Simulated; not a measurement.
# GaTh, a composed functional: a self-consistent calculation at fixed positions

Program: an electronic-structure code (development build), plane waves with its own PAW datasets. The cell is a known structure type with other elements put in, at an estimated volume. It was generated, and needn't be a real material.

## Input

Lengths are in Å, energies in eV and positions fractional. Keys for the starting density, mixing and convergence are left out.

```yaml
crystal:
  lattice:
    - [0.0, 2.93322, 2.93322]
    - [2.93322, 0.0, 2.93322]
    - [2.93322, 2.93322, 0.0]
  atoms:
    - { symbol: Ga, position: [0.0, 0.0, 0.0] }
    - { symbol: Th, position: [0.5, 0.5, 0.5] }
kpoints:
  mp_grid: { grid: [5, 5, 5], shift: [0.0, 0.0, 0.0] }
magnetization:
  spin_polarized: false
scf:
  occupations: { method: methfessel_paxton, width: 0.0173 }
  lower_state_search: "off"
hamiltonian:
  pseudopotentials: { kind: paw }
  xc: { exchange: slater, correlation: none }
basis:
  ecutwfc: 420
```

## Result

- Free energy: -16244.7560 eV per cell, -8122.3780 eV per atom (its zero depends on the PAW datasets)
- Energy extrapolated to zero smearing: -16244.7557 eV per cell
- Valence electrons: 25
- k-points at the start of the run: 10
- Spin: not polarised

Electrons near each atom are the smooth valence density's integral over a sphere (radii in Å: Ga 1.40, Th 1.40). The spheres may overlap, only waves up to 11 Å⁻¹ are summed, and the values aren't ionic charges.

| Atom | Electrons |
|---|---|
| Ga 1 | 12.36 |
| Th 2 | 8.58 |

Long-wave Fourier components of the smooth valence density, as its integral over the cell times exp(-iG·r), in electrons:

| h k l | d, Å | Re | Im |
|---|---|---|---|
| 0 0 1 | 3.387 | 5.00 | 0.00 |
| 0 1 0 | 3.387 | 5.00 | 0.00 |
| 1 0 0 | 3.387 | 5.00 | 0.00 |
| 1 1 1 | 3.387 | 5.00 | 0.00 |
| 0 1 1 | 2.933 | 12.5 | 0.00 |
| 1 0 1 | 2.933 | 12.5 | 0.00 |
| 1 1 0 | 2.933 | 12.5 | 0.00 |
| 0 1 -1 | 2.074 | 8.30 | 0.00 |
| 1 0 -1 | 2.074 | 8.30 | 0.00 |
| 1 1 2 | 2.074 | 8.30 | 0.00 |
| 1 2 1 | 2.074 | 8.30 | 0.00 |
| 1 -1 0 | 2.074 | 8.30 | 0.00 |
| 2 1 1 | 2.074 | 8.30 | 0.00 |
| 0 1 2 | 1.769 | 5.77 | 0.00 |

This state isn't known to be the ground state.
